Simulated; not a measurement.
# H3SrCo, r2SCAN +U with spin-orbit coupling: a self-consistent calculation at fixed positions

Program: an electronic-structure code (development build), plane waves with its own PAW datasets. The cell is a known structure type with other elements put in, at an estimated volume. It was generated, and needn't be a real material.

## Input

Lengths are in Å, energies in eV and positions fractional. Keys for the starting density, mixing and convergence are left out.

```yaml
crystal:
  lattice:
    - [3.717313, 0.0, 0.0]
    - [0.0, 3.717313, 0.0]
    - [0.0, 0.0, 3.717313]
  atoms:
    - { symbol: H, position: [0.5, 0.0, 0.0] }
    - { symbol: H, position: [0.0, 0.5, 0.0] }
    - { symbol: H, position: [0.0, 0.0, 0.5] }
    - { symbol: Sr, position: [0.5, 0.5, 0.5] }
    - { symbol: Co, position: [0.0, 0.0, 0.0], spin: 3, spin_axis: [0.0, 0.0, 1.0] }
kpoints:
  mp_grid: { grid: [5, 5, 5], shift: [0.0, 0.0, 0.0] }
magnetization:
  noncollinear: true
  spin_orbit: true
scf:
  occupations: { method: methfessel_paxton, width: 0.0183 }
hamiltonian:
  pseudopotentials: { kind: paw_fr }
  xc: r2scan
  hubbard:
    projectors: all-electron-ortho-atomic
    sites: [{ species: Co, l: d, u: 5.72, j: 0.57 }]
basis:
  ecutwfc: 500
```

## Result

- Free energy: -8729.9661 eV per cell, -1745.9932 eV per atom (its zero depends on the PAW datasets)
- Energy extrapolated to zero smearing: -8729.9661 eV per cell
- Valence electrons: 30
- k-points at the start of the run: 18
- Spin: spinor wavefunctions
- Total spin moment of the cell: about (0.0, 0.0, 2.0) μB

Electrons near each atom are the smooth valence density's integral over a sphere (radii in Å: H 0.66, Sr 1.40, Co 1.39). The spheres may overlap, only waves up to 11 Å⁻¹ are summed, and the values aren't ionic charges. The spin moments are the program's own, under a smooth weight round each atom that overlaps its neighbours', so an atom can show some of a neighbour's spin and they needn't add up to the total.

| Atom | Electrons | Spin moment (x, y, z), μB |
|---|---|---|
| H 1 | 0.69 | 0.00, 0.00, 0.25 |
| H 2 | 0.69 | 0.00, 0.00, 0.25 |
| H 3 | 0.69 | 0.00, 0.00, 0.25 |
| Sr 4 | 8.13 | 0.00, 0.00, 0.02 |
| Co 5 | 16.66 | 0.00, 0.00, 1.80 |

Eigenvalues of the Hubbard occupation matrices (spin and orbital together):

- Co 5 3d: 0.07 0.07 0.96 0.96 0.96 0.97 0.97 0.97 0.98 0.98

Long-wave Fourier components of the smooth valence density, as its integral over the cell times exp(-iG·r), in electrons:

| h k l | d, Å | Re | Im |
|---|---|---|---|
| 0 0 1 | 3.717 | 8.92 | 0.00 |
| 0 1 0 | 3.717 | 8.92 | 0.00 |
| 1 0 0 | 3.717 | 8.92 | 0.00 |
| 0 1 1 | 2.628 | 15.0 | 0.00 |
| 0 1 -1 | 2.628 | 15.0 | 0.00 |
| 1 0 1 | 2.628 | 15.0 | 0.00 |
| 1 0 -1 | 2.628 | 15.0 | 0.00 |
| 1 1 0 | 2.628 | 15.0 | 0.00 |
| 1 -1 0 | 2.628 | 15.0 | 0.00 |
| 1 1 1 | 2.146 | 5.88 | 0.00 |
| 1 1 -1 | 2.146 | 5.88 | 0.00 |
| 1 -1 1 | 2.146 | 5.88 | 0.00 |
| 1 -1 -1 | 2.146 | 5.88 | 0.00 |
| 0 0 2 | 1.859 | 12.1 | 0.00 |

This state isn't known to be the ground state.
